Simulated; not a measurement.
# Ba2H2Sm2, PBE: a self-consistent calculation at fixed positions

Program: an electronic-structure code (development build), plane waves with its own PAW datasets. The cell is a known structure type with other elements put in, at an estimated volume. It was generated, and needn't be a real material.

## Input

Lengths are in Å, energies in eV and positions fractional. Keys for the starting density, mixing and convergence are left out.

```yaml
crystal:
  lattice:
    - [4.49352429, 0.0, 0.0]
    - [0.0, 4.49352429, 0.0]
    - [0.0, 0.0, 7.31329882]
  atoms:
    - { symbol: Ba, position: [0.0, 0.5, 0.175] }
    - { symbol: Ba, position: [0.5, 0.0, 0.825] }
    - { symbol: H, position: [0.0, 0.0, 0.0] }
    - { symbol: H, position: [0.5, 0.5, 0.0] }
    - { symbol: Sm, position: [0.0, 0.5, 0.67] }
    - { symbol: Sm, position: [0.5, 0.0, 0.33] }
kpoints:
  mp_grid: { grid: [4, 4, 3], shift: [0.5, 0.5, 0.5] }
magnetization:
  spin_polarized: true
scf:
  occupations: { method: gaussian, width: 0.045 }
hamiltonian:
  pseudopotentials: { kind: paw }
  xc: pbe
basis:
  ecutwfc: 420
```

## Result

- Free energy: -28418.6938 eV per cell, -4736.4490 eV per atom (its zero depends on the PAW datasets)
- Energy extrapolated to zero smearing: -28418.6859 eV per cell
- Valence electrons: 54
- k-points at the start of the run: 6
- Spin: collinear
- Total spin moment of the cell: about 13.8 μB

Electrons near each atom are the smooth valence density's integral over a sphere (radii in Å: Ba 1.40, H 0.66, Sm 1.40). The spheres may overlap, only waves up to 11 Å⁻¹ are summed, and the values aren't ionic charges. The spin moments are the program's own, from other spheres that don't overlap.

| Atom | Electrons | Spin moment, μB |
|---|---|---|
| Ba 1 | 7.52 | 0.09 |
| Ba 2 | 7.52 | 0.09 |
| H 3 | 0.62 | 0.02 |
| H 4 | 0.62 | 0.02 |
| Sm 5 | 13.84 | 6.01 |
| Sm 6 | 13.84 | 6.01 |

Long-wave Fourier components of the smooth valence density, as its integral over the cell times exp(-iG·r), in electrons:

| h k l | d, Å | Re | Im |
|---|---|---|---|
| 0 0 1 | 7.313 | -4.35 | 0.00 |
| 0 1 1 | 3.829 | 0.00 | -9.86 |
| 0 1 -1 | 3.829 | 0.00 | 9.86 |
| 1 0 1 | 3.829 | 0.00 | 9.86 |
| 1 0 -1 | 3.829 | 0.00 | -9.86 |
| 0 0 2 | 3.657 | -14.6 | 0.00 |
| 1 1 0 | 3.177 | -24.3 | 0.00 |
| 1 -1 0 | 3.177 | -24.3 | 0.00 |
| 1 1 1 | 2.914 | 6.61 | 0.00 |
| 1 1 -1 | 2.914 | 6.61 | 0.00 |
| 1 -1 1 | 2.914 | 6.61 | 0.00 |
| 1 -1 -1 | 2.914 | 6.61 | 0.00 |
| 0 1 2 | 2.836 | 0.00 | 18.9 |
| 0 1 -2 | 2.836 | 0.00 | -18.9 |

This state isn't known to be the ground state. An open f shell has many self-consistent states, and a run often ends in a higher one.
